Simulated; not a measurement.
# Pb3YCaAu2Ge2, r2SCAN: a self-consistent calculation at fixed positions

Program: an electronic-structure code (development build), plane waves with its own PAW datasets. The cell is a stack of two films. It was generated, and needn't be a real material.

## Input

Lengths are in Å, energies in eV and positions fractional. Keys for the starting density, mixing and convergence are left out.

```yaml
crystal:
  lattice:
    - [4.612119, -0.084099, -0.037225]
    - [0.084099, -4.557122, 0.014158]
    - [-0.087995, -0.033467, 11.039738]
  atoms:
    - { symbol: Pb, position: [0.239838, 0.739876, 0.359939] }
    - { symbol: Pb, position: [0.767797, 0.754145, 0.125845] }
    - { symbol: Pb, position: [0.740956, 0.230772, 0.3621] }
    - { symbol: "Y", position: [0.255666, 0.265586, 0.116392] }
    - { symbol: Ca, position: [0.431108, 0.366736, 0.570473] }
    - { symbol: Au, position: [0.938655, 0.360056, 0.789621] }
    - { symbol: Au, position: [0.437415, 0.852355, 0.793281] }
    - { symbol: Ge, position: [0.934815, 0.856398, 0.679593] }
    - { symbol: Ge, position: [0.445252, 0.358828, 0.899175] }
kpoints:
  mp_grid: { grid: [4, 4, 2], shift: [0.5, 0.0, 0.5] }
magnetization:
  spin_polarized: false
scf:
  occupations: { method: fermi_dirac }
  lower_state_search: "off"
hamiltonian:
  pseudopotentials: { kind: paw }
  xc: r2scan
basis:
  ecutwfc: 500
```

## Result

- Free energy: -76378.4162 eV per cell, -8486.4907 eV per atom (its zero depends on the PAW datasets)
- Energy extrapolated to zero smearing: -76378.3537 eV per cell
- Valence electrons: 129
- k-points at the start of the run: 16
- Spin: not polarised

Electrons near each atom are the smooth valence density's integral over a sphere (radii in Å: Pb 1.40, Y 1.40, Ca 1.40, Au 1.40, Ge 1.40). The spheres may overlap, only waves up to 11 Å⁻¹ are summed, and the values aren't ionic charges.

| Atom | Electrons |
|---|---|
| Pb 1 | 12.09 |
| Pb 2 | 12.07 |
| Pb 3 | 12.12 |
| Y 4 | 8.90 |
| Ca 5 | 8.43 |
| Au 6 | 17.98 |
| Au 7 | 17.97 |
| Ge 8 | 12.91 |
| Ge 9 | 13.12 |

Long-wave Fourier components of the smooth valence density, as its integral over the cell times exp(-iG·r), in electrons:

| h k l | d, Å | Re | Im |
|---|---|---|---|
| 0 0 1 | 11.039 | 5.97 | 23.0 |
| 0 0 2 | 5.519 | -30.5 | 14.9 |
| 1 0 0 | 4.609 | -6.02 | 0.29 |
| 0 1 0 | 4.555 | -5.53 | -1.93 |
| 1 0 -1 | 4.278 | -8.76 | -0.82 |
| 1 0 1 | 4.229 | -5.41 | -1.22 |
| 0 1 1 | 4.220 | -3.73 | -4.69 |
| 0 1 -1 | 4.201 | -6.65 | -3.44 |
| 0 0 3 | 3.679 | -8.37 | -26.0 |
| 1 0 -2 | 3.566 | -20.6 | 7.78 |
| 0 1 2 | 3.524 | 4.30 | -18.9 |
| 1 0 2 | 3.510 | -5.71 | -19.5 |
| 0 1 -2 | 3.502 | -20.9 | -4.48 |
| 1 1 0 | 3.301 | 3.34 | 5.32 |

This state isn't known to be the ground state.
